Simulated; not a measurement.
# NSm, RPBE: a self-consistent calculation at fixed positions

Program: an electronic-structure code (development build), plane waves with its own PAW datasets. The cell is a known structure type with other elements put in, at an estimated volume. It was generated, and needn't be a real material.

## Input

Lengths are in Å, energies in eV and positions fractional. Keys for the starting density, mixing and convergence are left out.

```yaml
crystal:
  lattice:
    - [0.0, 2.60549728, 2.60549728]
    - [2.60549728, 0.0, 2.60549728]
    - [2.60549728, 2.60549728, 0.0]
  atoms:
    - { symbol: "N", position: [0.5, 0.5, 0.5] }
    - { symbol: Sm, position: [0.0, 0.0, 0.0] }
kpoints:
  mp_grid: { grid: [6, 6, 6], shift: [0.0, 0.0, 0.0] }
magnetization:
  spin_polarized: false
scf:
  occupations: { method: fermi_dirac }
  lower_state_search: "off"
hamiltonian:
  pseudopotentials: { kind: paw }
  xc: rpbe
basis:
  ecutwfc: 420
```

## Result

- Free energy: -8638.6323 eV per cell, -4319.3161 eV per atom (its zero depends on the PAW datasets)
- Energy extrapolated to zero smearing: -8638.2623 eV per cell
- Valence electrons: 21
- k-points at the start of the run: 16
- Spin: not polarised

Electrons near each atom are the smooth valence density's integral over a sphere (radii in Å: N 1.02, Sm 1.40). The spheres may overlap, only waves up to 11 Å⁻¹ are summed, and the values aren't ionic charges.

| Atom | Electrons |
|---|---|
| N 1 | 4.67 |
| Sm 2 | 13.66 |

Long-wave Fourier components of the smooth valence density, as its integral over the cell times exp(-iG·r), in electrons:

| h k l | d, Å | Re | Im |
|---|---|---|---|
| 0 0 1 | 3.009 | 5.18 | 0.00 |
| 0 1 0 | 3.009 | 5.18 | 0.00 |
| 1 0 0 | 3.009 | 5.18 | 0.00 |
| 1 1 1 | 3.009 | 5.18 | 0.00 |
| 0 1 1 | 2.606 | 10.5 | 0.00 |
| 1 0 1 | 2.606 | 10.5 | 0.00 |
| 1 1 0 | 2.606 | 10.5 | 0.00 |
| 0 1 -1 | 1.842 | 5.98 | 0.00 |
| 1 0 -1 | 1.842 | 5.98 | 0.00 |
| 1 1 2 | 1.842 | 5.98 | 0.00 |
| 1 2 1 | 1.842 | 5.98 | 0.00 |
| 1 -1 0 | 1.842 | 5.98 | 0.00 |
| 2 1 1 | 1.842 | 5.98 | 0.00 |
| 0 1 2 | 1.571 | 1.88 | 0.00 |

This state isn't known to be the ground state.
